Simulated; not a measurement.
# Sb3CuHf2, r2SCAN with spin-orbit coupling: a self-consistent calculation at fixed positions

Program: an electronic-structure code (development build), plane waves with its own PAW datasets. The cell is strained, with displaced atoms. It was generated, and needn't be a real material.

## Input

Lengths are in Å, energies in eV and positions fractional. Keys for the starting density, mixing and convergence are left out.

```yaml
crystal:
  lattice:
    - [3.814364, 0.009098, 0.040437]
    - [0.009098, 3.879972, 0.00935]
    - [0.088622, 0.020491, 8.353731]
  atoms:
    - { symbol: Sb, position: [0.507092, 0.552037, 0.006765] }
    - { symbol: Cu, position: [0.987445, 0.033521, 0.99985], spin: 1, spin_axis: [0.01061, 0.00245, 0.99994] }
    - { symbol: Hf, position: [0.033956, 0.470604, 0.722231] }
    - { symbol: Hf, position: [0.469966, 0.021553, 0.268382] }
    - { symbol: Sb, position: [0.001698, 0.422127, 0.369327] }
    - { symbol: Sb, position: [0.520134, 0.013532, 0.650322] }
kpoints:
  mp_grid: { grid: [5, 5, 2], shift: [0.0, 0.0, 0.5] }
magnetization:
  noncollinear: true
  spin_orbit: true
scf:
  occupations: { method: fermi_dirac }
hamiltonian:
  pseudopotentials: { kind: paw_fr }
  xc: r2scan
basis:
  ecutwfc: 500
```

## Result

- Free energy: -57510.5422 eV per cell, -9585.0904 eV per atom (its zero depends on the PAW datasets)
- Energy extrapolated to zero smearing: -57510.5019 eV per cell
- Valence electrons: 116
- k-points at the start of the run: 50
- Spin: spinor wavefunctions, with every site's spin moment under 0.01 μB

Electrons near each atom are the smooth valence density's integral over a sphere (radii in Å: Sb 1.40, Cu 1.40, Hf 1.40). The spheres may overlap, only waves up to 11 Å⁻¹ are summed, and the values aren't ionic charges.

| Atom | Electrons |
|---|---|
| Sb 1 | 13.32 |
| Cu 2 | 18.60 |
| Hf 3 | 24.09 |
| Hf 4 | 24.13 |
| Sb 5 | 13.48 |
| Sb 6 | 13.43 |

Long-wave Fourier components of the smooth valence density, as its integral over the cell times exp(-iG·r), in electrons:

| h k l | d, Å | Re | Im |
|---|---|---|---|
| 0 0 1 | 8.352 | 7.49 | 0.29 |
| 0 0 2 | 4.176 | -16.4 | -2.74 |
| 0 1 0 | 3.880 | 6.94 | -12.3 |
| 1 0 0 | 3.814 | 5.36 | -5.01 |
| 0 1 1 | 3.525 | 5.25 | -17.6 |
| 0 1 -1 | 3.512 | 8.75 | 26.8 |
| 1 0 1 | 3.497 | 2.74 | 24.0 |
| 1 0 -1 | 3.442 | 4.09 | -19.7 |
| 0 1 2 | 2.849 | 6.17 | -0.04 |
| 1 0 2 | 2.846 | 9.07 | 15.5 |
| 0 1 -2 | 2.836 | 0.00 | 10.9 |
| 1 0 -2 | 2.787 | 7.72 | -0.28 |
| 0 0 3 | 2.784 | 50.7 | -2.49 |
| 1 1 0 | 2.726 | -26.2 | -7.24 |

This state isn't known to be the ground state.
